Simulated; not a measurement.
# Mg4O4H4F4, r2SCAN: a self-consistent calculation at fixed positions

Program: an electronic-structure code (development build), plane waves with its own PAW datasets. The cell is disordered. It was generated, and needn't be a real material.

## Input

Lengths are in Å, energies in eV and positions fractional. Keys for the starting density, mixing and convergence are left out.

```yaml
crystal:
  lattice:
    - [5.798751, -0.388075, 0.92575]
    - [-0.670367, 5.097532, 1.041971]
    - [0.867257, 0.574145, 5.61065]
  atoms:
    - { symbol: Mg, position: [0.896165, 0.172021, 0.950046] }
    - { symbol: Mg, position: [0.188812, 0.379311, 0.371369] }
    - { symbol: Mg, position: [0.907645, 0.746522, 0.704682] }
    - { symbol: Mg, position: [0.324474, 0.961367, 0.99592] }
    - { symbol: O, position: [0.673137, 0.536077, 0.3444] }
    - { symbol: O, position: [0.679964, 0.302676, 0.654641] }
    - { symbol: O, position: [0.778596, 0.141789, 0.399888] }
    - { symbol: O, position: [0.468402, 0.775485, 0.366691] }
    - { symbol: H, position: [0.021044, 0.042442, 0.273695] }
    - { symbol: H, position: [0.242726, 0.977262, 0.384018] }
    - { symbol: H, position: [0.239269, 0.584965, 0.680146] }
    - { symbol: H, position: [0.358768, 0.578012, 0.933867] }
    - { symbol: F, position: [0.960063, 0.536727, 0.110983] }
    - { symbol: F, position: [0.512594, 0.141896, 0.301465] }
    - { symbol: F, position: [0.548074, 0.840936, 0.645303] }
    - { symbol: F, position: [0.541942, 0.408585, 0.99263] }
kpoints:
  mp_grid: { grid: [4, 4, 4], shift: [0.5, 0.5, 0.5] }
magnetization:
  spin_polarized: false
scf:
  occupations: { method: methfessel_paxton, width: 0.2689 }
  lower_state_search: "off"
hamiltonian:
  pseudopotentials: { kind: paw }
  xc: r2scan
basis:
  ecutwfc: 500
```

## Result

- Free energy: -13258.7123 eV per cell, -828.6695 eV per atom (its zero depends on the PAW datasets)
- Energy extrapolated to zero smearing: -13258.7073 eV per cell
- Valence electrons: 96
- k-points at the start of the run: 32
- Spin: not polarised

Electrons near each atom are the smooth valence density's integral over a sphere (radii in Å: Mg 1.40, O 0.95, H 0.66, F 0.96). The spheres may overlap, only waves up to 11 Å⁻¹ are summed, and the values aren't ionic charges.

| Atom | Electrons |
|---|---|
| Mg 1 | 8.84 |
| Mg 2 | 8.75 |
| Mg 3 | 8.74 |
| Mg 4 | 8.75 |
| O 5 | 5.30 |
| O 6 | 5.39 |
| O 7 | 5.43 |
| O 8 | 5.39 |
| H 9 | 0.59 |
| H 10 | 0.56 |
| H 11 | 0.53 |
| H 12 | 0.50 |
| F 13 | 6.69 |
| F 14 | 6.72 |
| F 15 | 6.68 |
| F 16 | 6.71 |

Long-wave Fourier components of the smooth valence density, as its integral over the cell times exp(-iG·r), in electrons:

| h k l | d, Å | Re | Im |
|---|---|---|---|
| 1 0 0 | 5.422 | -8.12 | 11.6 |
| 0 0 1 | 5.122 | -0.78 | -7.42 |
| 0 1 0 | 4.870 | -0.87 | -6.40 |
| 1 0 1 | 4.650 | -1.25 | 0.34 |
| 0 1 1 | 4.344 | -9.55 | 0.90 |
| 1 -1 0 | 4.212 | -11.5 | -1.49 |
| 1 1 1 | 3.515 | 5.94 | -0.96 |
| 1 -1 -1 | 3.278 | -5.69 | -15.0 |
| 1 -1 1 | 3.229 | -0.02 | -7.07 |
| 1 1 0 | 3.228 | -1.82 | -4.88 |
| 1 0 -1 | 3.194 | 14.2 | -9.59 |
| 0 1 -1 | 3.049 | 11.7 | -10.1 |
| 2 0 1 | 2.858 | 1.55 | 17.6 |
| 1 0 2 | 2.724 | 5.06 | -10.7 |

This state isn't known to be the ground state.
